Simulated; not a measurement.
# Dy4As4Pt4, a composed functional: a self-consistent calculation at fixed positions

Program: an electronic-structure code (development build), plane waves with its own PAW datasets. The cell is a known structure type with other elements put in, at an estimated volume. It was generated, and needn't be a real material.

## Input

Lengths are in Å, energies in eV and positions fractional. Keys for the starting density, mixing and convergence are left out.

```yaml
crystal:
  lattice:
    - [7.00239, 0.0, 0.0]
    - [0.0, 3.751661, 0.0]
    - [0.0, 0.0, 9.186985]
  atoms:
    - { symbol: Dy, position: [0.22858, 0.25, 0.34132] }
    - { symbol: Dy, position: [0.27142, 0.75, 0.84132] }
    - { symbol: Dy, position: [0.72858, 0.25, 0.15868] }
    - { symbol: Dy, position: [0.77142, 0.75, 0.65868] }
    - { symbol: As, position: [0.09515, 0.25, 0.03922] }
    - { symbol: As, position: [0.40485, 0.75, 0.53922] }
    - { symbol: As, position: [0.59515, 0.25, 0.46078] }
    - { symbol: As, position: [0.90485, 0.75, 0.96078] }
    - { symbol: Pt, position: [0.08657, 0.25, 0.64842] }
    - { symbol: Pt, position: [0.41343, 0.75, 0.14842] }
    - { symbol: Pt, position: [0.58657, 0.25, 0.85158] }
    - { symbol: Pt, position: [0.91343, 0.75, 0.35158] }
kpoints:
  mp_grid: { grid: [3, 5, 2], shift: [0.5, 0.0, 0.5] }
magnetization:
  spin_polarized: false
scf:
  occupations: { method: fermi_dirac }
  lower_state_search: "off"
hamiltonian:
  pseudopotentials: { kind: paw }
  xc:
    exchange: { pbe: { weight: 1.0, kappa: 1.136, mu: 0.1632 } }
    correlation: pbe
basis:
  ecutwfc: 420
```

## Result

- Free energy: -111219.0540 eV per cell, -9268.2545 eV per atom (its zero depends on the PAW datasets)
- Energy extrapolated to zero smearing: -111217.6170 eV per cell
- Valence electrons: 212
- k-points at the start of the run: 6
- Spin: not polarised

Electrons near each atom are the smooth valence density's integral over a sphere (radii in Å: Dy 1.40, As 1.40, Pt 1.40). The spheres may overlap, only waves up to 11 Å⁻¹ are summed, and the values aren't ionic charges.

| Atom | Electrons |
|---|---|
| Dy 1 | 18.05 |
| Dy 2 | 18.05 |
| Dy 3 | 18.05 |
| Dy 4 | 18.05 |
| As 5 | 14.26 |
| As 6 | 14.26 |
| As 7 | 14.26 |
| As 8 | 14.26 |
| Pt 9 | 16.92 |
| Pt 10 | 16.92 |
| Pt 11 | 16.92 |
| Pt 12 | 16.92 |

Long-wave Fourier components of the smooth valence density, as the integral over the cell of the density times exp(-iG·r), in electrons:

| h k l | d, Å | Re | Im |
|---|---|---|---|
| 1 0 1 | 5.569 | 5.58 | 0.00 |
| 1 0 -1 | 5.569 | 5.58 | 0.00 |
| 0 0 2 | 4.593 | 0.56 | 0.00 |
| 1 0 2 | 3.841 | 15.0 | 0.00 |
| 1 0 -2 | 3.841 | -15.0 | 0.00 |
| 2 0 0 | 3.501 | -14.8 | 0.00 |
| 0 1 1 | 3.473 | -18.0 | 0.00 |
| 0 1 -1 | 3.473 | 18.0 | 0.00 |
| 2 0 1 | 3.272 | 11.9 | 0.00 |
| 2 0 -1 | 3.272 | -11.9 | 0.00 |
| 1 1 1 | 3.111 | 19.3 | 0.00 |
| 1 1 -1 | 3.111 | 19.3 | 0.00 |
| 1 -1 1 | 3.111 | -19.3 | 0.00 |
| 1 -1 -1 | 3.111 | -19.3 | 0.00 |

This state isn't known to be the ground state. Spin polarisation was switched off, and a magnetic state may lie much lower.
